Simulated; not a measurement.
# Cu2S2Fe2O2, PBE +U: a self-consistent calculation at fixed positions

Program: an electronic-structure code (development build), plane waves with its own PAW datasets. The cell matches entry 7129253 of the Crystallography Open Database, at 0.986 times its volume per atom.

## Input

Lengths are in Å, energies in eV and positions fractional. Keys for the starting density, mixing and convergence are left out.

```yaml
crystal:
  lattice:
    - [3.80433623, 0.0, 0.0]
    - [0.0, 3.80433623, 0.0]
    - [0.0, 0.0, 8.60527138]
  atoms:
    - { symbol: Cu, position: [0.75, 0.25, 0.5], spin: 1.0 }
    - { symbol: Cu, position: [0.25, 0.75, 0.5], spin: -1.0 }
    - { symbol: S, position: [0.25, 0.25, 0.3442] }
    - { symbol: S, position: [0.75, 0.75, 0.6558] }
    - { symbol: Fe, position: [0.25, 0.75, 0.0], spin: 4.0 }
    - { symbol: Fe, position: [0.75, 0.25, 0.0], spin: -4.0 }
    - { symbol: O, position: [0.25, 0.25, 0.9256] }
    - { symbol: O, position: [0.75, 0.75, 0.0744] }
kpoints:
  mp_grid: { grid: [5, 5, 2], shift: [0.5, 0.5, 0.5] }
magnetization:
  spin_polarized: true
scf:
  occupations: { method: fermi_dirac }
hamiltonian:
  pseudopotentials: { kind: paw }
  xc: pbe
  hubbard:
    projectors: all-electron-ortho-atomic
    sites:
      - { species: Cu, l: d, u_eff: 3.95 }
      - { species: Fe, l: d, u_eff: 6.2 }
basis:
  ecutwfc: 420
```

## Result

- Free energy: -25143.7272 eV per cell, -3142.9659 eV per atom (its zero depends on the PAW datasets)
- Energy extrapolated to zero smearing: -25143.6530 eV per cell
- Valence electrons: 94
- k-points at the start of the run: 6
- Spin: collinear
- Total spin moment of the cell: about 0.0 μB

Electrons near each atom are the smooth valence density's integral over a sphere (radii in Å: Cu 1.40, S 1.32, Fe 1.40, O 0.95). The spheres may overlap, only waves up to 11 Å⁻¹ are summed, and the values aren't ionic charges. The spin moments are the program's own, from other spheres that don't overlap.

| Atom | Electrons | Spin moment, μB |
|---|---|---|
| Cu 1 | 18.85 | 0.00 |
| Cu 2 | 18.85 | 0.00 |
| S 3 | 5.29 | 0.00 |
| S 4 | 5.29 | 0.00 |
| Fe 5 | 15.69 | 3.34 |
| Fe 6 | 15.69 | -3.34 |
| O 7 | 5.74 | 0.00 |
| O 8 | 5.74 | 0.00 |

Long-wave Fourier components of the smooth valence density, as its integral over the cell times exp(-iG·r), in electrons:

| h k l | d, Å | Re | Im |
|---|---|---|---|
| 0 0 1 | 8.605 | -1.93 | 0.00 |
| 0 0 2 | 4.303 | 62.3 | 0.00 |
| 0 1 1 | 3.479 | -0.84 | 0.00 |
| 0 1 -1 | 3.479 | 0.84 | 0.00 |
| 1 0 1 | 3.479 | -0.84 | 0.00 |
| 1 0 -1 | 3.479 | 0.84 | 0.00 |
| 0 0 3 | 2.868 | -0.54 | 0.00 |
| 0 1 2 | 2.850 | 11.4 | 0.00 |
| 0 1 -2 | 2.850 | -11.4 | 0.00 |
| 1 0 2 | 2.850 | 11.4 | 0.00 |
| 1 0 -2 | 2.850 | -11.4 | 0.00 |
| 1 1 0 | 2.690 | 36.3 | 0.00 |
| 1 -1 0 | 2.690 | -36.3 | 0.00 |
| 1 1 1 | 2.567 | -11.3 | 0.00 |

This state isn't known to be the ground state.
